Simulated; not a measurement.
# S2, r2SCAN: a self-consistent calculation at fixed positions

Program: an electronic-structure code (development build), plane waves with its own PAW datasets. The system is an isolated atom, molecule or cluster in a periodic box.

## Input

Lengths are in Å, energies in eV and positions fractional. Keys for the starting density, mixing and convergence are left out.

```yaml
crystal:
  lattice:
    - [11.241267, 0.0, 0.0]
    - [0.0, 9.875431, 0.0]
    - [0.0, 0.0, 13.151142]
  atoms:
    - { symbol: S, position: [0.449256, 0.506285, 0.011446] }
    - { symbol: S, position: [0.567179, 0.531196, 0.113195] }
kpoints:
  mp_grid: { grid: [1, 1, 1], shift: [0.0, 0.0, 0.0] }
magnetization:
  spin_polarized: false
scf:
  occupations: { method: fermi_dirac }
  lower_state_search: "off"
hamiltonian:
  pseudopotentials: { kind: paw }
  xc: r2scan
basis:
  ecutwfc: 500
```

## Result

- Free energy: -1809.8951 eV per cell, -904.9475 eV per atom (its zero depends on the PAW datasets)
- Energy extrapolated to zero smearing: -1809.7565 eV per cell
- Valence electrons: 12
- k-points at the start of the run: 1
- Spin: not polarised

Electrons near each atom are the smooth valence density's integral over a sphere (radii in Å: S 1.32). The spheres may overlap, only waves up to 11 Å⁻¹ are summed, and the values aren't ionic charges.

| Atom | Electrons |
|---|---|
| S 1 | 5.35 |
| S 2 | 5.35 |

Long-wave Fourier components of the smooth valence density, as its integral over the cell times exp(-iG·r), in electrons:

| h k l | d, Å | Re | Im |
|---|---|---|---|
| 0 0 1 | 13.151 | 10.1 | -4.15 |
| 1 0 0 | 11.241 | -10.5 | 0.54 |
| 0 1 0 | 9.875 | -10.9 | 1.29 |
| 1 0 1 | 8.545 | -7.53 | 3.58 |
| 1 0 -1 | 8.545 | -10.1 | -3.57 |
| 0 1 1 | 7.897 | -8.50 | 4.75 |
| 0 1 -1 | 7.897 | -9.85 | -2.77 |
| 1 1 0 | 7.419 | 9.22 | -1.58 |
| 1 -1 0 | 7.419 | 9.90 | 0.66 |
| 0 0 2 | 6.576 | 5.70 | -5.67 |
| 1 1 1 | 6.462 | 6.08 | -3.82 |
| 1 1 -1 | 6.462 | 9.56 | 2.16 |
| 1 -1 1 | 6.462 | 7.71 | -2.60 |
| 1 -1 -1 | 6.462 | 8.86 | 4.36 |

This state isn't known to be the ground state.
